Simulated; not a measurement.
# CaF6PdCu, PBE: a self-consistent calculation at fixed positions

Program: an electronic-structure code (development build), plane waves with its own PAW datasets. The cell is a crystal's, with a point defect. It was generated, and needn't be a real material.

## Input

Lengths are in Å, energies in eV and positions fractional. Keys for the starting density, mixing and convergence are left out.

```yaml
crystal:
  lattice:
    - [2.835159, 4.742761, 0.001326]
    - [-2.819966, 4.73399, 0.012782]
    - [-2.835766, 1.582702, 5.195664]
  atoms:
    - { symbol: Ca, position: [0.501349, 0.006076, 0.495221] }
    - { symbol: F, position: [0.248866, 0.839008, 0.788967] }
    - { symbol: F, position: [0.89605, 0.479586, 0.790771] }
    - { symbol: F, position: [0.630353, 0.115305, 0.792797] }
    - { symbol: F, position: [0.746339, 0.168286, 0.211544] }
    - { symbol: F, position: [0.070433, 0.550602, 0.206343] }
    - { symbol: F, position: [0.358857, 0.896235, 0.201159] }
    - { symbol: Pd, position: [0.033442, 0.970653, 0.019743] }
    - { symbol: Cu, position: [0.736883, 0.507554, 0.186654] }
kpoints:
  mp_grid: { grid: [4, 5, 4], shift: [0.5, 0.5, 0.0] }
magnetization:
  spin_polarized: false
scf:
  occupations: { method: fermi_dirac }
  lower_state_search: "off"
hamiltonian:
  pseudopotentials: { kind: paw }
  xc: pbe
basis:
  ecutwfc: 420
```

## Result

- Free energy: -20265.5176 eV per cell, -2251.7242 eV per atom (its zero depends on the PAW datasets)
- Energy extrapolated to zero smearing: -20265.4164 eV per cell
- Valence electrons: 89
- k-points at the start of the run: 40
- Spin: not polarised

Electrons near each atom are the smooth valence density's integral over a sphere (radii in Å: Ca 1.40, F 0.96, Pd 1.40, Cu 1.40). The spheres may overlap, only waves up to 11 Å⁻¹ are summed, and the values aren't ionic charges.

| Atom | Electrons |
|---|---|
| Ca 1 | 8.38 |
| F 2 | 6.66 |
| F 3 | 6.64 |
| F 4 | 6.63 |
| F 5 | 6.75 |
| F 6 | 6.73 |
| F 7 | 6.75 |
| Pd 8 | 17.50 |
| Cu 9 | 18.70 |

Long-wave Fourier components of the smooth valence density, as its integral over the cell times exp(-iG·r), in electrons:

| h k l | d, Å | Re | Im |
|---|---|---|---|
| 0 0 1 | 5.188 | 24.2 | -17.4 |
| 1 0 0 | 4.639 | 7.85 | 14.5 |
| 0 1 1 | 4.636 | 2.36 | 16.6 |
| 1 1 0 | 4.529 | 9.10 | -16.7 |
| 1 0 -1 | 4.128 | 8.77 | 4.32 |
| 0 1 0 | 4.106 | 8.06 | 3.63 |
| 1 1 1 | 4.052 | 8.50 | -9.09 |
| 0 1 2 | 3.042 | 25.6 | 8.73 |
| 1 0 1 | 3.035 | 27.1 | 2.28 |
| 1 1 -1 | 3.002 | 28.3 | -4.60 |
| 1 -1 -1 | 2.828 | 15.1 | -8.14 |
| 2 1 0 | 2.761 | 13.9 | -1.74 |
| 1 2 1 | 2.754 | 13.4 | 6.11 |
| 1 0 -2 | 2.624 | -3.40 | -10.1 |

This state isn't known to be the ground state.
